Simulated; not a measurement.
# Ni2Se2Tl, PBE +U with spin-orbit coupling: a self-consistent calculation at fixed positions

Program: an electronic-structure code (development build), plane waves with its own PAW datasets. The cell is a known structure type with other elements put in, then strained and with its atoms displaced. It was generated, and needn't be a real material.

## Input

Lengths are in Å, energies in eV and positions fractional. Keys for the starting density, mixing and convergence are left out.

```yaml
crystal:
  lattice:
    - [-0.003981, 3.828648, 0.01175]
    - [3.877138, -0.003981, 0.043042]
    - [1.864103, 1.892549, -6.460353]
  atoms:
    - { symbol: Ni, position: [0.739916, 0.246989, 0.493135], spin: 2, spin_axis: [0.26687, 0.27094, -0.92487] }
    - { symbol: Ni, position: [0.251793, 0.758026, 0.500968], spin: 2, spin_axis: [0.26687, 0.27094, -0.92487] }
    - { symbol: Se, position: [0.352708, 0.353769, 0.285556] }
    - { symbol: Se, position: [0.656943, 0.638438, 0.728813] }
    - { symbol: Tl, position: [0.000163, 0.966387, 0.010287] }
kpoints:
  mp_grid: { grid: [5, 5, 3], shift: [0.5, 0.0, 0.5] }
magnetization:
  noncollinear: true
  spin_orbit: true
scf:
  occupations: { method: cold, width: 0.0197 }
hamiltonian:
  pseudopotentials: { kind: paw_fr }
  xc: pbe
  hubbard:
    projectors: all-electron-ortho-atomic
    sites: [{ species: Ni, l: d, u_eff: 3.44 }]
basis:
  ecutwfc: 420
```

## Result

- Free energy: -34096.3289 eV per cell, -6819.2658 eV per atom (its zero depends on the PAW datasets)
- Energy extrapolated to zero smearing: -34096.3289 eV per cell
- Valence electrons: 81
- k-points at the start of the run: 75
- Spin: spinor wavefunctions
- Total spin moment of the cell: about (1.6, 0.3, -1.4) μB

Electrons near each atom are the smooth valence density's integral over a sphere (radii in Å: Ni 1.38, Se 1.40, Tl 1.40). The spheres may overlap, only waves up to 11 Å⁻¹ are summed, and the values aren't ionic charges. The spin moments are the program's own, under a smooth weight round each atom that overlaps its neighbours', so an atom can show some of a neighbour's spin and they needn't add up to the total.

| Atom | Electrons | Spin moment (x, y, z), μB |
|---|---|---|
| Ni 1 | 17.74 | 0.70, 0.19, -0.48 |
| Ni 2 | 17.73 | 0.61, 0.08, -0.65 |
| Se 3 | 15.24 | 0.09, 0.02, -0.08 |
| Se 4 | 15.15 | 0.09, 0.02, -0.08 |
| Tl 5 | 11.21 | 0.01, 0.00, -0.01 |

Eigenvalues of the Hubbard occupation matrices (spin and orbital together):

- Ni 1 3d: 0.25 0.88 0.91 0.94 0.95 0.95 0.97 0.97 0.98 0.98
- Ni 2 3d: 0.26 0.88 0.92 0.94 0.95 0.95 0.97 0.97 0.98 0.98

Long-wave Fourier components of the smooth valence density, as the integral over the cell of the density times exp(-iG·r), in electrons:

| h k l | d, Å | Re | Im |
|---|---|---|---|
| 0 0 1 | 6.487 | -27.7 | -1.10 |
| 0 1 0 | 3.737 | -6.13 | 1.38 |
| 0 1 1 | 3.692 | -9.56 | 1.54 |
| 1 0 0 | 3.678 | -6.86 | 0.39 |
| 1 0 1 | 3.666 | -6.94 | 0.81 |
| 0 0 2 | 3.243 | 14.2 | 2.02 |
| 0 1 -1 | 2.919 | 24.9 | 3.09 |
| 1 0 -1 | 2.875 | 26.0 | 0.73 |
| 1 0 2 | 2.858 | 21.4 | -3.05 |
| 0 1 2 | 2.855 | 26.7 | -0.65 |
| 1 -1 0 | 2.727 | 0.53 | -3.49 |
| 1 1 1 | 2.721 | 0.55 | -0.90 |
| 1 1 0 | 2.527 | 25.0 | 1.46 |
| 1 -1 1 | 2.524 | 27.9 | 0.18 |

This state isn't known to be the ground state.
